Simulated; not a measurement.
# Cr2, LDA: a self-consistent calculation at fixed positions

Program: an electronic-structure code (development build), plane waves with its own PAW datasets. The cell is a known structure type with other elements put in, at an estimated volume. It was generated, and needn't be a real material.

## Input

Lengths are in Å, energies in eV and positions fractional. Keys for the starting density, mixing and convergence are left out.

```yaml
crystal:
  lattice:
    - [2.8516324, 0.04427006, -0.00057473]
    - [-0.10319885, 2.86240045, -0.13899948]
    - [0.17673018, -0.02794761, 2.82467333]
  atoms:
    - { symbol: Cr, position: [0.99700493, 0.989861831, 0.984841275], spin: 2.58, spin_axis: [0.0, 0.0, 1.0] }
    - { symbol: Cr, position: [0.530852729, 0.501481368, 0.556954772], spin: 2.58, spin_axis: [0.86603, 0.0, -0.5] }
kpoints:
  mp_grid: { grid: [6, 6, 6], shift: [0.0, 0.5, 0.0] }
magnetization:
  noncollinear: true
  spin_orbit: false
scf:
  occupations: { method: fermi_dirac }
hamiltonian:
  pseudopotentials: { kind: paw }
  xc: lda
basis:
  ecutwfc: 420
```

## Result

The moments were held by a constraint that the input above leaves out: spin_locking {"lock_directions": true}.

- Free energy: -6645.9146 eV per cell, -3322.9573 eV per atom (its zero depends on the PAW datasets)
- Energy extrapolated to zero smearing: -6645.8897 eV per cell
- Valence electrons: 28
- k-points at the start of the run: 108
- Spin: spinor wavefunctions, with every site's spin moment under 0.01 μB

Electrons near each atom are the smooth valence density's integral over a sphere (radii in Å: Cr 1.40). The spheres may overlap, only waves up to 11 Å⁻¹ are summed, and the values aren't ionic charges.

| Atom | Electrons |
|---|---|
| Cr 1 | 14.09 |
| Cr 2 | 14.09 |

Long-wave Fourier components of the smooth valence density, as its integral over the cell times exp(-iG·r), in electrons:

| h k l | d, Å | Re | Im |
|---|---|---|---|
| 0 1 0 | 2.862 | -0.02 | 0.68 |
| 1 0 0 | 2.846 | 0.17 | 1.93 |
| 0 0 1 | 2.820 | 0.54 | 4.05 |
| 0 1 -1 | 2.071 | 13.2 | 2.11 |
| 1 0 1 | 2.067 | 12.5 | -2.78 |
| 1 -1 0 | 2.035 | 13.2 | -1.52 |
| 1 1 0 | 2.001 | 12.9 | -0.78 |
| 0 1 1 | 1.952 | 12.2 | -1.27 |
| 1 0 -1 | 1.945 | 12.5 | 0.55 |
| 1 -1 1 | 1.722 | 0.78 | 3.09 |
| 1 1 1 | 1.633 | 0.69 | 3.56 |
| 1 1 -1 | 1.631 | 0.06 | -0.83 |
| 1 -1 -1 | 1.587 | 0.03 | -1.51 |
| 0 2 0 | 1.431 | 8.06 | 0.44 |
